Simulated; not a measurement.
# S4GeHgCu2, a composed functional: a self-consistent calculation at fixed positions

Program: an electronic-structure code (development build), plane waves with its own PAW datasets. The cell is strained, with displaced atoms. It was generated, and needn't be a real material.

## Input

Lengths are in Å, energies in eV and positions fractional. Keys for the starting density, mixing and convergence are left out.

```yaml
crystal:
  lattice:
    - [-0.002077, 5.668155, -0.073905]
    - [5.596879, -0.002077, -0.034371]
    - [2.830418, 2.904033, -5.183823]
  atoms:
    - { symbol: S, position: [0.354719, 0.386801, 0.795711] }
    - { symbol: S, position: [0.53795, 0.160547, 0.283861] }
    - { symbol: S, position: [0.899575, 0.870236, 0.768671] }
    - { symbol: S, position: [0.151183, 0.568709, 0.252033] }
    - { symbol: Ge, position: [0.513791, 0.500179, 0.984218] }
    - { symbol: Hg, position: [0.986939, 0.009024, 0.961326] }
    - { symbol: Cu, position: [0.705658, 0.241038, 0.586246] }
    - { symbol: Cu, position: [0.250727, 0.77515, 0.508224] }
kpoints:
  mp_grid: { grid: [2, 2, 2], shift: [0, 0, 0] }
magnetization:
  spin_polarized: false
scf:
  occupations: { method: fermi_dirac }
hamiltonian:
  pseudopotentials: { kind: paw }
  xc:
    exchange: pbe
    correlation: pbe
    exx: [{ coeff: 0.34, omega: 1.039 }, { coeff: 0.113 }]
basis:
  ecutwfc: 420
```

## Result

The hybrid ran on the mesh above. Its free energy and density were then corrected to a 4×4×4 mesh, by adding the change that a PBE run showed between the two meshes.

- Free energy: -34969.3749 eV per cell, -4371.1719 eV per atom (its zero depends on the PAW datasets)
- Valence electrons: 96
- k-points at the start of the run: 8
- Spin: not polarised

Electrons near each atom are the smooth valence density's integral over a sphere (radii in Å: S 1.32, Ge 1.40, Hg 1.40, Cu 1.40). The spheres may overlap, only waves up to 11 Å⁻¹ are summed, and the values aren't ionic charges.

| Atom | Electrons |
|---|---|
| S 1 | 5.61 |
| S 2 | 5.55 |
| S 3 | 6.08 |
| S 4 | 5.41 |
| Ge 5 | 13.49 |
| Hg 6 | 18.99 |
| Cu 7 | 18.46 |
| Cu 8 | 18.74 |

Long-wave Fourier components of the smooth valence density, as its integral over the cell times exp(-iG·r), in electrons:

| h k l | d, Å | Re | Im |
|---|---|---|---|
| 0 0 1 | 5.128 | -3.03 | 14.6 |
| 1 0 1 | 5.017 | -0.98 | 7.47 |
| 0 1 1 | 4.939 | 5.56 | 2.23 |
| 1 0 0 | 4.904 | -0.98 | -1.82 |
| 0 1 0 | 4.887 | 6.26 | -2.70 |
| 1 -1 0 | 3.984 | -4.84 | -5.61 |
| 1 1 1 | 3.980 | -6.25 | 13.8 |
| 1 1 2 | 3.187 | 44.4 | -17.7 |
| 1 -1 1 | 3.161 | 51.8 | 12.3 |
| 1 -1 -1 | 3.131 | 49.7 | 0.88 |
| 1 1 0 | 3.103 | 50.1 | 13.0 |
| 1 0 2 | 2.963 | 10.5 | 1.62 |
| 0 1 2 | 2.934 | -4.53 | 10.2 |
| 0 1 -1 | 2.901 | -6.69 | -5.73 |

This state isn't known to be the ground state.
